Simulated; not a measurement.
# GeCs2F6, a composed functional: a self-consistent calculation at fixed positions

Program: an electronic-structure code (development build), plane waves with its own PAW datasets. The cell is a known structure type with other elements put in, at an estimated volume, with no exact symmetry. It was generated, and needn't be a real material.

## Input

Lengths are in Å, energies in eV and positions fractional. Keys for the starting density, mixing and convergence are left out.

```yaml
crystal:
  lattice:
    - [-0.07440935, 4.39876238, 4.39784968]
    - [4.4353337, -0.19936631, 4.52280763]
    - [4.44164746, 4.53003408, -0.20568105]
  atoms:
    - { symbol: Ge, position: [0.007556, 0.989581, 0.033223] }
    - { symbol: Cs, position: [0.238801, 0.239181, 0.238559] }
    - { symbol: Cs, position: [0.748129, 0.751244, 0.754555] }
    - { symbol: F, position: [0.783837, 0.221616, 0.208025] }
    - { symbol: F, position: [0.188617, 0.788439, 0.239642] }
    - { symbol: F, position: [0.164045, 0.806236, 0.812638] }
    - { symbol: F, position: [0.802891, 0.214088, 0.79407] }
    - { symbol: F, position: [0.180055, 0.194541, 0.812088] }
    - { symbol: F, position: [0.78887, 0.780346, 0.220124] }
kpoints:
  mp_grid: { grid: [4, 4, 4], shift: [0.5, 0.5, 0.0] }
magnetization:
  spin_polarized: false
scf:
  occupations: { method: fermi_dirac }
  lower_state_search: "off"
hamiltonian:
  pseudopotentials: { kind: paw }
  xc: { exchange: pbe, correlation: lda }
basis:
  ecutwfc: 420
```

## Result

- Free energy: -20712.4752 eV per cell, -2301.3861 eV per atom (its zero depends on the PAW datasets)
- Energy extrapolated to zero smearing: -20712.4752 eV per cell
- Valence electrons: 74
- k-points at the start of the run: 32
- Spin: not polarised

Electrons near each atom are the smooth valence density's integral over a sphere (radii in Å: Ge 1.40, Cs 1.40, F 0.96). The spheres may overlap, only waves up to 11 Å⁻¹ are summed, and the values aren't ionic charges.

| Atom | Electrons |
|---|---|
| Ge 1 | 14.64 |
| Cs 2 | 6.70 |
| Cs 3 | 6.71 |
| F 4 | 6.73 |
| F 5 | 6.75 |
| F 6 | 6.74 |
| F 7 | 6.70 |
| F 8 | 6.78 |
| F 9 | 6.70 |

Long-wave Fourier components of the smooth valence density, as its integral over the cell times exp(-iG·r), in electrons:

| h k l | d, Å | Re | Im |
|---|---|---|---|
| 0 0 1 | 5.362 | 22.3 | -3.21 |
| 0 1 0 | 5.352 | 22.1 | 0.67 |
| 1 0 0 | 5.165 | 25.6 | 0.95 |
| 1 1 1 | 5.051 | 20.7 | -2.13 |
| 1 0 1 | 4.555 | 14.6 | -1.39 |
| 1 1 0 | 4.554 | 15.6 | -1.19 |
| 0 1 1 | 4.475 | 15.5 | -2.25 |
| 0 1 -1 | 3.344 | 8.10 | -0.35 |
| 1 0 -1 | 3.222 | 10.2 | -0.61 |
| 1 -1 0 | 3.218 | 9.61 | -3.40 |
| 1 1 2 | 3.167 | 7.16 | -0.81 |
| 1 2 1 | 3.162 | 8.09 | -2.14 |
| 2 1 1 | 3.109 | 8.97 | -0.43 |
| 1 1 -1 | 2.808 | 5.88 | 0.41 |

This state isn't known to be the ground state.
